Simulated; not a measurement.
# Ba3Nb3O9, r2SCAN: a self-consistent calculation at fixed positions

Program: an electronic-structure code (development build), plane waves with its own PAW datasets. The cell is a slab in vacuum. It was generated, and needn't be a real material.

## Input

Lengths are in Å, energies in eV and positions fractional. Keys for the starting density, mixing and convergence are left out.

```yaml
crystal:
  lattice:
    - [4.039775, 0.0, 0.0]
    - [0.038452, 5.761061, 0.0]
    - [0.0, 0.0, 24.21944169]
  atoms:
    - { symbol: Ba, position: [0.501217, 0.378032, 0.35450818] }
    - { symbol: Ba, position: [0.512197, 0.873845, 0.47221514] }
    - { symbol: Ba, position: [0.509396, 0.369534, 0.5884188] }
    - { symbol: Nb, position: [0.002429, 0.880301, 0.35357487] }
    - { symbol: Nb, position: [0.996921, 0.380302, 0.47097893] }
    - { symbol: Nb, position: [0.007471, 0.863407, 0.58861575] }
    - { symbol: O, position: [0.511918, 0.871172, 0.35095772] }
    - { symbol: O, position: [0.51856, 0.376341, 0.47033285] }
    - { symbol: O, position: [0.525361, 0.862124, 0.58694534] }
    - { symbol: O, position: [0.999141, 0.129878, 0.41216163] }
    - { symbol: O, position: [0.00105, 0.625316, 0.52963284] }
    - { symbol: O, position: [0.026975, 0.116846, 0.64904228] }
    - { symbol: O, position: [0.009343, 0.628476, 0.41152152] }
    - { symbol: O, position: [0.011108, 0.121604, 0.52884202] }
    - { symbol: O, position: [0.022074, 0.615195, 0.64584619] }
kpoints:
  mp_grid: { grid: [5, 3, 1], shift: [0.0, 0.5, 0.0] }
magnetization:
  spin_polarized: false
scf:
  occupations: { method: fermi_dirac }
  lower_state_search: "off"
hamiltonian:
  pseudopotentials: { kind: paw }
  xc: r2scan
efield:
  axis: 3
  dipole_correction: true
basis:
  ecutwfc: 500
```

## Result

- Free energy: -36715.5423 eV per cell, -2447.7028 eV per atom (its zero depends on the PAW datasets)
- Energy extrapolated to zero smearing: -36715.3987 eV per cell
- Valence electrons: 123
- k-points at the start of the run: 8
- Spin: not polarised

Electrons near each atom are the smooth valence density's integral over a sphere (radii in Å: Ba 1.40, Nb 1.40, O 0.95). The spheres may overlap, only waves up to 11 Å⁻¹ are summed, and the values aren't ionic charges.

| Atom | Electrons |
|---|---|
| Ba 1 | 7.41 |
| Ba 2 | 7.44 |
| Ba 3 | 7.39 |
| Nb 4 | 11.69 |
| Nb 5 | 11.96 |
| Nb 6 | 11.87 |
| O 7 | 5.75 |
| O 8 | 5.81 |
| O 9 | 5.79 |
| O 10 | 5.77 |
| O 11 | 5.83 |
| O 12 | 5.48 |
| O 13 | 5.78 |
| O 14 | 5.78 |
| O 15 | 5.53 |

Long-wave Fourier components of the smooth valence density, as the integral over the cell of the density times exp(-iG·r), in electrons:

| h k l | d, Å | Re | Im |
|---|---|---|---|
| 0 0 1 | 24.219 | -98.7 | -7.27 |
| 0 0 2 | 12.110 | 43.4 | 6.48 |
| 0 0 3 | 8.073 | 6.34 | 1.36 |
| 0 0 4 | 6.055 | -24.6 | -7.84 |
| 0 1 0 | 5.761 | 5.49 | 7.32 |
| 0 1 1 | 5.605 | -1.74 | -4.82 |
| 0 1 -1 | 5.605 | -2.42 | -2.91 |
| 0 1 2 | 5.202 | -3.06 | -5.38 |
| 0 1 -2 | 5.202 | -8.01 | -2.85 |
| 0 0 5 | 4.844 | 13.3 | 6.20 |
| 0 1 3 | 4.689 | 3.53 | 18.0 |
| 0 1 -3 | 4.689 | 20.0 | 4.60 |
| 0 1 4 | 4.174 | 0.64 | -25.2 |
| 0 1 -4 | 4.174 | -25.7 | -1.43 |

This state isn't known to be the ground state.
